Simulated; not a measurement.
# Zr3Cd, PBEsol: a self-consistent calculation at fixed positions

Program: an electronic-structure code (development build), plane waves with its own PAW datasets. The cell is a known structure type with other elements put in, at an estimated volume. It was generated, and needn't be a real material.

## Input

Lengths are in Å, energies in eV and positions fractional. Keys for the starting density, mixing and convergence are left out.

```yaml
crystal:
  lattice:
    - [4.419178, 0.0, 0.0]
    - [0.0, 4.419178, 0.0]
    - [0.0, 0.0, 4.419178]
  atoms:
    - { symbol: Zr, position: [0.0, 0.5, 0.5] }
    - { symbol: Zr, position: [0.5, 0.0, 0.5] }
    - { symbol: Zr, position: [0.5, 0.5, 0.0] }
    - { symbol: Cd, position: [0.0, 0.0, 0.0] }
kpoints:
  mp_grid: { grid: [4, 4, 4], shift: [0.5, 0.5, 0.5] }
magnetization:
  spin_polarized: false
scf:
  occupations: { method: fermi_dirac, width: 0.0979 }
  lower_state_search: "off"
hamiltonian:
  pseudopotentials: { kind: paw }
  xc: pbesol
basis:
  ecutwfc: 420
```

## Result

- Free energy: -20570.5088 eV per cell, -5142.6272 eV per atom (its zero depends on the PAW datasets)
- Energy extrapolated to zero smearing: -20570.4300 eV per cell
- Valence electrons: 56
- k-points at the start of the run: 4
- Spin: not polarised

Electrons near each atom are the smooth valence density's integral over a sphere (radii in Å: Zr 1.40, Cd 1.40). The spheres may overlap, only waves up to 11 Å⁻¹ are summed, and the values aren't ionic charges.

| Atom | Electrons |
|---|---|
| Zr 1 | 10.08 |
| Zr 2 | 10.08 |
| Zr 3 | 10.08 |
| Cd 4 | 18.98 |

Long-wave Fourier components of the smooth valence density, as its integral over the cell times exp(-iG·r), in electrons:

| h k l | d, Å | Re | Im |
|---|---|---|---|
| 0 0 1 | 4.419 | 8.02 | 0.00 |
| 0 1 0 | 4.419 | 8.02 | 0.00 |
| 1 0 0 | 4.419 | 8.02 | 0.00 |
| 0 1 1 | 3.125 | 7.69 | 0.00 |
| 0 1 -1 | 3.125 | 7.69 | 0.00 |
| 1 0 1 | 3.125 | 7.69 | 0.00 |
| 1 0 -1 | 3.125 | 7.69 | 0.00 |
| 1 1 0 | 3.125 | 7.69 | 0.00 |
| 1 -1 0 | 3.125 | 7.69 | 0.00 |
| 1 1 1 | 2.551 | 26.1 | 0.00 |
| 1 1 -1 | 2.551 | 26.1 | 0.00 |
| 1 -1 1 | 2.551 | 26.1 | 0.00 |
| 1 -1 -1 | 2.551 | 26.1 | 0.00 |
| 0 0 2 | 2.210 | 21.7 | 0.00 |

This state isn't known to be the ground state.
